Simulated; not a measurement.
# Cs2Ag6Se4, a composed functional: a self-consistent calculation at fixed positions

Program: an electronic-structure code (development build), plane waves with its own PAW datasets. The cell is strained, with displaced atoms. It was generated, and needn't be a real material.

## Input

Lengths are in Å, energies in eV and positions fractional. Keys for the starting density, mixing and convergence are left out.

```yaml
crystal:
  lattice:
    - [0.065433, 4.408279, 0.087684]
    - [8.48972, -2.080802, -0.125505]
    - [3.642594, -0.114279, -8.187218]
  atoms:
    - { symbol: Cs, position: [0.13729, 0.276757, 0.954716] }
    - { symbol: Cs, position: [0.871387, 0.723246, 0.055951] }
    - { symbol: Ag, position: [0.581631, 0.185852, 0.36616] }
    - { symbol: Ag, position: [0.437804, 0.825289, 0.635301] }
    - { symbol: Se, position: [0.541659, 0.047553, 0.760847] }
    - { symbol: Se, position: [0.485962, 0.951032, 0.246574] }
    - { symbol: Ag, position: [0.049064, 0.122931, 0.586366] }
    - { symbol: Ag, position: [0.961831, 0.884559, 0.402527] }
    - { symbol: Se, position: [0.230717, 0.395846, 0.301129] }
    - { symbol: Se, position: [0.814676, 0.609371, 0.672481] }
    - { symbol: Ag, position: [0.700724, 0.390784, 0.551974] }
    - { symbol: Ag, position: [0.309586, 0.628493, 0.438406] }
kpoints:
  mp_grid: { grid: [4, 3, 3], shift: [0.5, 0.0, 0.0] }
magnetization:
  spin_polarized: false
scf:
  occupations: { method: cold, width: 0.0506 }
  lower_state_search: "off"
hamiltonian:
  pseudopotentials: { kind: paw }
  xc: { exchange: pbe, correlation: pbe }
basis:
  ecutwfc: 420
```

## Result

- Free energy: -78765.8758 eV per cell, -6563.8230 eV per atom (its zero depends on the PAW datasets)
- Energy extrapolated to zero smearing: -78765.8758 eV per cell
- Valence electrons: 196
- k-points at the start of the run: 18
- Spin: not polarised

Electrons near each atom are the smooth valence density's integral over a sphere (radii in Å: Cs 1.40, Ag 1.40, Se 1.40). The spheres may overlap, only waves up to 11 Å⁻¹ are summed, and the values aren't ionic charges.

| Atom | Electrons |
|---|---|
| Cs 1 | 6.71 |
| Cs 2 | 6.70 |
| Ag 3 | 18.11 |
| Ag 4 | 18.07 |
| Se 5 | 15.07 |
| Se 6 | 15.15 |
| Ag 7 | 18.13 |
| Ag 8 | 18.20 |
| Se 9 | 15.03 |
| Se 10 | 15.08 |
| Ag 11 | 18.08 |
| Ag 12 | 18.08 |

Long-wave Fourier components of the smooth valence density, as the integral over the cell of the density times exp(-iG·r), in electrons:

| h k l | d, Å | Re | Im |
|---|---|---|---|
| 0 0 1 | 8.147 | -83.2 | -3.45 |
| 0 1 0 | 7.748 | 17.7 | 0.95 |
| 0 1 1 | 7.343 | -5.18 | -0.53 |
| 0 1 -1 | 4.719 | 7.28 | -2.58 |
| 0 1 2 | 4.447 | -8.65 | 2.99 |
| 1 0 0 | 4.285 | -20.5 | 2.08 |
| 0 2 1 | 4.251 | 24.2 | 2.50 |
| 1 -1 0 | 4.189 | -17.9 | 0.90 |
| 0 0 2 | 4.074 | -4.34 | 0.00 |
| 1 -1 -1 | 3.978 | -5.43 | 5.66 |
| 1 0 1 | 3.917 | -15.2 | -0.18 |
| 0 2 0 | 3.874 | 3.58 | 0.94 |
| 1 0 -1 | 3.680 | 24.1 | -4.19 |
| 0 2 2 | 3.672 | -28.6 | -5.26 |

This state isn't known to be the ground state.
